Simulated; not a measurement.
# Ca3V2O8, PBE: a self-consistent calculation at fixed positions

Program: an electronic-structure code (development build), plane waves with its own PAW datasets. The cell is disordered. It was generated, and needn't be a real material.

## Input

Lengths are in Å, energies in eV and positions fractional. Keys for the starting density, mixing and convergence are left out.

```yaml
crystal:
  lattice:
    - [6.121458, -0.506709, -0.447657]
    - [0.853988, 6.187453, -1.108129]
    - [0.144512, -0.403784, 4.630091]
  atoms:
    - { symbol: Ca, position: [0.749666, 0.514304, 0.728944] }
    - { symbol: Ca, position: [0.445867, 0.896565, 0.672064] }
    - { symbol: Ca, position: [0.297191, 0.253327, 0.24857] }
    - { symbol: V, position: [0.216201, 0.552659, 0.849136] }
    - { symbol: V, position: [0.005096, 0.103838, 0.70807] }
    - { symbol: O, position: [0.472539, 0.277175, 0.763735] }
    - { symbol: O, position: [0.195032, 0.642975, 0.369997] }
    - { symbol: O, position: [0.031585, 0.822552, 0.2183] }
    - { symbol: O, position: [0.524321, 0.675921, 0.165476] }
    - { symbol: O, position: [0.742143, 0.953791, 0.375009] }
    - { symbol: O, position: [0.633092, 0.417472, 0.177448] }
    - { symbol: O, position: [0.304417, 0.86417, 0.171368] }
    - { symbol: O, position: [0.838133, 0.953537, 0.031155] }
kpoints:
  mp_grid: { grid: [3, 3, 4], shift: [0.5, 0.5, 0.5] }
magnetization:
  spin_polarized: false
scf:
  occupations: { method: fermi_dirac }
  lower_state_search: "off"
hamiltonian:
  pseudopotentials: { kind: paw }
  xc: pbe
basis:
  ecutwfc: 420
```

## Result

- Free energy: -15797.8084 eV per cell, -1215.2160 eV per atom (its zero depends on the PAW datasets)
- Energy extrapolated to zero smearing: -15797.5788 eV per cell
- Valence electrons: 104
- k-points at the start of the run: 18
- Spin: not polarised

Electrons near each atom are the smooth valence density's integral over a sphere (radii in Å: Ca 1.40, V 1.40, O 0.95). The spheres may overlap, only waves up to 11 Å⁻¹ are summed, and the values aren't ionic charges.

| Atom | Electrons |
|---|---|
| Ca 1 | 8.52 |
| Ca 2 | 8.63 |
| Ca 3 | 8.58 |
| V 4 | 11.88 |
| V 5 | 11.75 |
| O 6 | 5.52 |
| O 7 | 5.53 |
| O 8 | 5.42 |
| O 9 | 5.47 |
| O 10 | 5.42 |
| O 11 | 5.46 |
| O 12 | 5.57 |
| O 13 | 5.44 |

Long-wave Fourier components of the smooth valence density, as its integral over the cell times exp(-iG·r), in electrons:

| h k l | d, Å | Re | Im |
|---|---|---|---|
| 1 0 0 | 6.144 | -3.34 | -11.1 |
| 0 1 0 | 6.124 | 1.30 | 7.48 |
| 0 0 1 | 4.496 | 5.65 | 2.61 |
| 1 1 0 | 4.473 | 12.1 | 5.25 |
| 1 -1 0 | 4.214 | 6.03 | 5.16 |
| 0 1 -1 | 4.161 | -17.7 | 6.23 |
| 1 0 -1 | 3.660 | 1.23 | -6.60 |
| 1 0 1 | 3.598 | -3.15 | 2.98 |
| 1 1 -1 | 3.540 | -2.60 | 5.83 |
| 1 -1 1 | 3.357 | -1.85 | -4.83 |
| 0 1 1 | 3.253 | 4.06 | -1.15 |
| 2 0 0 | 3.072 | -6.67 | 0.40 |
| 0 2 0 | 3.062 | 8.82 | 1.91 |
| 1 1 1 | 2.897 | 11.6 | 2.95 |

This state isn't known to be the ground state.
